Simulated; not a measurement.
# O2NaNi, a composed functional: a self-consistent calculation at fixed positions

Program: an electronic-structure code (development build), plane waves with its own PAW datasets. The cell is a known structure type with other elements put in, at an estimated volume. It was generated, and needn't be a real material.

## Input

Lengths are in Å, energies in eV and positions fractional. Keys for the starting density, mixing and convergence are left out.

```yaml
crystal:
  lattice:
    - [0.0, 2.82, 0.0]
    - [2.775629, -1.41, 0.0]
    - [-0.561781, 1.41, -5.2409]
  atoms:
    - { symbol: O, position: [0.278, 0.761, 0.205] }
    - { symbol: O, position: [0.722, 0.239, 0.795] }
    - { symbol: Na, position: [0.5, 0.5, 0.5] }
    - { symbol: Ni, position: [0.0, 0.0, 0.0], spin: 2.0 }
kpoints:
  mp_grid: { grid: [7, 6, 4], shift: [0, 0, 0] }
magnetization:
  spin_polarized: true
scf:
  occupations: { method: methfessel_paxton, width: 0.1659 }
hamiltonian:
  pseudopotentials: { kind: paw }
  xc:
    exchange: pbe
    correlation: pbe
    exx: [{ coeff: 0.254, omega: 0.898 }, { coeff: 0.094 }]
basis:
  ecutwfc: 420
```

## Result

- Free energy: -8458.6996 eV per cell, -2114.6749 eV per atom (its zero depends on the PAW datasets)
- Energy extrapolated to zero smearing: -8458.6996 eV per cell
- Valence electrons: 39
- k-points at the start of the run: 86
- Spin: collinear
- Total spin moment of the cell: about 1.0 μB

Electrons near each atom are the smooth valence density's integral over a sphere (radii in Å: O 0.95, Na 1.40, Ni 1.38). The spheres may overlap, only waves up to 11 Å⁻¹ are summed, and the values aren't ionic charges. The spin moments are the program's own, from other spheres that don't overlap.

| Atom | Electrons | Spin moment, μB |
|---|---|---|
| O 1 | 5.67 | 0.03 |
| O 2 | 5.67 | 0.03 |
| Na 3 | 8.62 | 0.00 |
| Ni 4 | 18.02 | 0.90 |

Long-wave Fourier components of the smooth valence density, as its integral over the cell times exp(-iG·r), in electrons:

| h k l | d, Å | Re | Im |
|---|---|---|---|
| 0 0 1 | 5.241 | 11.2 | 0.00 |
| 0 1 0 | 2.760 | 7.00 | 0.00 |
| 0 0 2 | 2.620 | 11.9 | 0.00 |
| 0 1 -1 | 2.557 | 11.1 | 0.00 |
| 1 0 0 | 2.469 | 4.64 | 0.00 |
| 1 -1 1 | 2.469 | 4.64 | 0.00 |
| 1 0 1 | 2.416 | 10.5 | 0.00 |
| 1 -1 0 | 2.416 | 10.5 | 0.00 |
| 0 1 1 | 2.341 | 24.7 | 0.00 |
| 1 0 -1 | 2.088 | 22.1 | 0.00 |
| 1 -1 2 | 2.088 | 22.1 | 0.00 |
| 0 1 -2 | 2.010 | 1.58 | 0.00 |
| 1 0 2 | 1.994 | 2.86 | 0.00 |
| 1 -1 -1 | 1.994 | 2.86 | 0.00 |

This state isn't known to be the ground state.
